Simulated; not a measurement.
# Cl2Y2, PBE: a self-consistent calculation at fixed positions

Program: an electronic-structure code (development build), plane waves with its own PAW datasets. The cell matches entry 4344519 of the Crystallography Open Database, at 1.038 times its volume per atom.

## Input

Lengths are in Å, energies in eV and positions fractional. Keys for the starting density, mixing and convergence are left out.

```yaml
crystal:
  lattice:
    - [3.798992, 0.0, 0.0]
    - [-1.899496, 3.290026, 0.0]
    - [0.0, -2.193348, 9.289169]
  atoms:
    - { symbol: Cl, position: [0.3883, 0.7766, 0.1649] }
    - { symbol: Cl, position: [0.6117, 0.2234, 0.8351] }
    - { symbol: "Y", position: [0.21683, 0.43366, 0.65049] }
    - { symbol: "Y", position: [0.78317, 0.56634, 0.34951] }
kpoints:
  mp_grid: { grid: [6, 6, 2], shift: [0.0, 0.5, 0.5] }
magnetization:
  spin_polarized: false
scf:
  occupations: { method: fermi_dirac }
  lower_state_search: "off"
hamiltonian:
  pseudopotentials: { kind: paw }
  xc: pbe
basis:
  ecutwfc: 420
```

## Result

- Free energy: -9862.3171 eV per cell, -2465.5793 eV per atom (its zero depends on the PAW datasets)
- Energy extrapolated to zero smearing: -9862.2204 eV per cell
- Valence electrons: 36
- k-points at the start of the run: 21
- Spin: not polarised

Electrons near each atom are the smooth valence density's integral over a sphere (radii in Å: Cl 1.28, Y 1.40). The spheres may overlap, only waves up to 11 Å⁻¹ are summed, and the values aren't ionic charges.

| Atom | Electrons |
|---|---|
| Cl 1 | 6.24 |
| Cl 2 | 6.24 |
| Y 3 | 8.79 |
| Y 4 | 8.79 |

Long-wave Fourier components of the smooth valence density, as its integral over the cell times exp(-iG·r), in electrons:

| h k l | d, Å | Re | Im |
|---|---|---|---|
| 0 0 1 | 9.289 | -5.05 | 0.00 |
| 0 0 2 | 4.645 | -9.56 | 0.00 |
| 1 0 0 | 3.267 | -3.63 | 0.00 |
| 1 -1 0 | 3.267 | -3.63 | 0.00 |
| 0 1 -1 | 3.267 | -3.63 | 0.00 |
| 1 0 -1 | 3.202 | -8.88 | 0.00 |
| 1 -1 1 | 3.202 | -8.88 | 0.00 |
| 0 1 0 | 3.202 | -8.88 | 0.00 |
| 0 0 3 | 3.096 | 2.91 | 0.00 |
| 0 1 -2 | 2.975 | 0.35 | 0.00 |
| 1 0 1 | 2.975 | 0.35 | 0.00 |
| 1 -1 -1 | 2.975 | 0.35 | 0.00 |
| 0 1 1 | 2.833 | 14.4 | 0.00 |
| 1 0 -2 | 2.833 | 14.4 | 0.00 |

This state isn't known to be the ground state.
